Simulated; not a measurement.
# S4Cs2Au3, a composed functional: a self-consistent calculation at fixed positions

Program: an electronic-structure code (development build), plane waves with its own PAW datasets. The cell is a known structure type with other elements put in, then strained and with its atoms displaced. It was generated, and needn't be a real material.

## Input

Lengths are in Å, energies in eV and positions fractional. Keys for the starting density, mixing and convergence are left out.

```yaml
crystal:
  lattice:
    - [3.16316, -0.040091, 5.389869]
    - [3.186645, -7.005879, 0.039819]
    - [3.195486, 0.033536, -5.407482]
  atoms:
    - { symbol: S, position: [0.552247, 0.213477, 0.224629] }
    - { symbol: S, position: [0.235761, 0.209749, 0.574345] }
    - { symbol: S, position: [0.440456, 0.786386, 0.780515] }
    - { symbol: S, position: [0.773403, 0.78525, 0.437644] }
    - { symbol: Cs, position: [0.168368, 0.672812, 0.162498] }
    - { symbol: Cs, position: [0.838403, 0.332974, 0.832195] }
    - { symbol: Au, position: [0.49432, 0.004483, 0.499218] }
    - { symbol: Au, position: [0.997446, 0.002618, 0.49799] }
    - { symbol: Au, position: [0.480841, 0.003916, 0.992741] }
kpoints:
  mp_grid: { grid: [4, 3, 4], shift: [0.0, 0.5, 0.0] }
magnetization:
  spin_polarized: false
scf:
  occupations: { method: fermi_dirac }
  lower_state_search: "off"
hamiltonian:
  pseudopotentials: { kind: paw }
  xc:
    exchange: { pbe: { weight: 1.0, kappa: 0.687, mu: 0.2361 } }
    correlation: lyp
basis:
  ecutwfc: 420
```

## Result

- Free energy: -54446.3562 eV per cell, -6049.5951 eV per atom (its zero depends on the PAW datasets)
- Energy extrapolated to zero smearing: -54446.2443 eV per cell
- Valence electrons: 99
- k-points at the start of the run: 26
- Spin: not polarised

Electrons near each atom are the smooth valence density's integral over a sphere (radii in Å: S 1.32, Cs 1.40, Au 1.40). The spheres may overlap, only waves up to 11 Å⁻¹ are summed, and the values aren't ionic charges.

| Atom | Electrons |
|---|---|
| S 1 | 5.59 |
| S 2 | 5.68 |
| S 3 | 5.58 |
| S 4 | 5.52 |
| Cs 5 | 6.68 |
| Cs 6 | 6.68 |
| Au 7 | 18.20 |
| Au 8 | 18.15 |
| Au 9 | 18.23 |

Long-wave Fourier components of the smooth valence density, as its integral over the cell times exp(-iG·r), in electrons:

| h k l | d, Å | Re | Im |
|---|---|---|---|
| 0 1 0 | 7.002 | 49.4 | -1.01 |
| 1 0 -1 | 5.398 | -13.6 | -1.47 |
| 0 0 1 | 5.123 | -16.6 | 0.82 |
| 1 1 0 | 5.106 | -17.3 | -1.73 |
| 0 1 1 | 5.105 | -16.5 | 0.83 |
| 1 0 0 | 5.076 | -17.2 | -2.55 |
| 1 1 -1 | 4.304 | -21.5 | -0.41 |
| 1 -1 -1 | 4.247 | -21.1 | -0.51 |
| 0 1 -1 | 3.566 | -18.7 | 0.06 |
| 1 2 0 | 3.565 | -18.2 | -0.31 |
| 0 2 1 | 3.548 | -18.4 | 1.07 |
| 1 -1 0 | 3.534 | -17.9 | -2.68 |
| 0 2 0 | 3.501 | 23.2 | -1.86 |
| 1 1 1 | 3.179 | 5.99 | -2.14 |

This state isn't known to be the ground state.
